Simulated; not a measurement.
# SbSe4Cs3, BLYP: a self-consistent calculation at fixed positions

Program: an electronic-structure code (development build), plane waves with its own PAW datasets. The cell is a known structure type with other elements put in, at an estimated volume. It was generated, and needn't be a real material.

## Input

Lengths are in Å, energies in eV and positions fractional. Keys for the starting density, mixing and convergence are left out.

```yaml
crystal:
  lattice:
    - [-4.11135, 4.11135, 4.11135]
    - [4.11135, -4.11135, 4.11135]
    - [4.11135, 4.11135, -4.11135]
  atoms:
    - { symbol: Sb, position: [0.0, 0.0, 0.0] }
    - { symbol: Se, position: [0.3804, 0.3804, 0.3804] }
    - { symbol: Se, position: [0.6196, 0.0, 0.0] }
    - { symbol: Se, position: [0.0, 0.0, 0.6196] }
    - { symbol: Se, position: [0.0, 0.6196, 0.0] }
    - { symbol: Cs, position: [0.0, 0.5, 0.5] }
    - { symbol: Cs, position: [0.5, 0.0, 0.5] }
    - { symbol: Cs, position: [0.5, 0.5, 0.0] }
kpoints:
  mp_grid: { grid: [3, 3, 3], shift: [0.5, 0.5, 0.5] }
magnetization:
  spin_polarized: false
scf:
  occupations: { method: fermi_dirac }
  lower_state_search: "off"
hamiltonian:
  pseudopotentials: { kind: paw }
  xc: blyp
basis:
  ecutwfc: 420
```

## Result

- Free energy: -45495.9123 eV per cell, -5686.9890 eV per atom (its zero depends on the PAW datasets)
- Energy extrapolated to zero smearing: -45495.8987 eV per cell
- Valence electrons: 106
- k-points at the start of the run: 4
- Spin: not polarised

Electrons near each atom are the smooth valence density's integral over a sphere (radii in Å: Sb 1.40, Se 1.40, Cs 1.40). The spheres may overlap, only waves up to 11 Å⁻¹ are summed, and the values aren't ionic charges.

| Atom | Electrons |
|---|---|
| Sb 1 | 12.94 |
| Se 2 | 14.95 |
| Se 3 | 14.95 |
| Se 4 | 14.95 |
| Se 5 | 14.95 |
| Cs 6 | 6.71 |
| Cs 7 | 6.71 |
| Cs 8 | 6.71 |

Long-wave Fourier components of the smooth valence density, as the integral over the cell of the density times exp(-iG·r), in electrons:

| h k l | d, Å | Re | Im |
|---|---|---|---|
| 0 0 1 | 5.814 | 13.8 | 0.00 |
| 0 1 0 | 5.814 | 13.8 | 0.00 |
| 0 1 -1 | 5.814 | 13.8 | 0.00 |
| 1 0 0 | 5.814 | 13.8 | 0.00 |
| 1 0 -1 | 5.814 | 13.8 | 0.00 |
| 1 -1 0 | 5.814 | 13.8 | 0.00 |
| 1 1 -1 | 4.111 | -12.3 | 0.00 |
| 1 -1 1 | 4.111 | -12.3 | 0.00 |
| 1 -1 -1 | 4.111 | -12.3 | 0.00 |
| 0 1 1 | 3.357 | 1.22 | 27.8 |
| 0 1 -2 | 3.357 | 1.22 | 27.8 |
| 0 2 -1 | 3.357 | 1.22 | -27.8 |
| 1 0 1 | 3.357 | 1.22 | 27.8 |
| 1 0 -2 | 3.357 | 1.22 | 27.8 |

This state isn't known to be the ground state.
